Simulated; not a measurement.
# Rh2O4, PBE +U: a self-consistent calculation at fixed positions

Program: an electronic-structure code (development build), plane waves with its own PAW datasets. The cell is a known structure type with other elements put in, at an estimated volume. It was generated, and needn't be a real material.

## Input

Lengths are in Å, energies in eV and positions fractional. Keys for the starting density, mixing and convergence are left out.

```yaml
crystal:
  lattice:
    - [4.696656, 0.0, 0.0]
    - [0.0, 4.696656, 0.0]
    - [0.0, 0.0, 3.0873547]
  atoms:
    - { symbol: Rh, position: [0.0, 0.0, 0.0], spin: 5.0 }
    - { symbol: Rh, position: [0.5, 0.5, 0.5], spin: 5.0 }
    - { symbol: O, position: [0.304, 0.304, 0.0] }
    - { symbol: O, position: [0.696, 0.696, 0.0] }
    - { symbol: O, position: [0.804, 0.196, 0.5] }
    - { symbol: O, position: [0.196, 0.804, 0.5] }
kpoints:
  mp_grid: { grid: [4, 4, 6], shift: [0.0, 0.0, 0.5] }
magnetization:
  spin_polarized: true
scf:
  occupations: { method: gaussian, width: 0.022 }
hamiltonian:
  pseudopotentials: { kind: paw }
  xc: pbe
  hubbard:
    projectors: all-electron-ortho-atomic
    sites: [{ species: Rh, l: d, u_eff: 1.02 }]
basis:
  ecutwfc: 420
```

## Result

- Free energy: -15068.6751 eV per cell, -2511.4458 eV per atom (its zero depends on the PAW datasets)
- Energy extrapolated to zero smearing: -15068.6745 eV per cell
- Valence electrons: 58
- k-points at the start of the run: 18
- Spin: collinear
- Total spin moment of the cell: about 0.3 μB

Electrons near each atom are the smooth valence density's integral over a sphere (radii in Å: Rh 1.40, O 0.95). The spheres may overlap, only waves up to 11 Å⁻¹ are summed, and the values aren't ionic charges. The spin moments are the program's own, from other spheres that don't overlap.

| Atom | Electrons | Spin moment, μB |
|---|---|---|
| Rh 1 | 16.60 | 0.05 |
| Rh 2 | 16.60 | 0.05 |
| O 3 | 5.62 | 0.03 |
| O 4 | 5.62 | 0.03 |
| O 5 | 5.62 | 0.03 |
| O 6 | 5.62 | 0.03 |

Long-wave Fourier components of the smooth valence density, as its integral over the cell times exp(-iG·r), in electrons:

| h k l | d, Å | Re | Im |
|---|---|---|---|
| 1 1 0 | 3.321 | 24.6 | 0.00 |
| 1 -1 0 | 3.321 | 24.6 | 0.00 |
| 0 1 1 | 2.580 | 13.1 | 0.00 |
| 0 1 -1 | 2.580 | 13.1 | 0.00 |
| 1 0 1 | 2.580 | 13.1 | 0.00 |
| 1 0 -1 | 2.580 | 13.1 | 0.00 |
| 0 2 0 | 2.348 | 5.45 | 0.00 |
| 2 0 0 | 2.348 | 5.45 | 0.00 |
| 1 1 1 | 2.261 | -12.2 | 0.00 |
| 1 1 -1 | 2.261 | -12.2 | 0.00 |
| 1 -1 1 | 2.261 | 12.2 | 0.00 |
| 1 -1 -1 | 2.261 | 12.2 | 0.00 |
| 1 2 0 | 2.100 | 7.54 | 0.00 |
| 1 -2 0 | 2.100 | -7.54 | 0.00 |

This state isn't known to be the ground state.
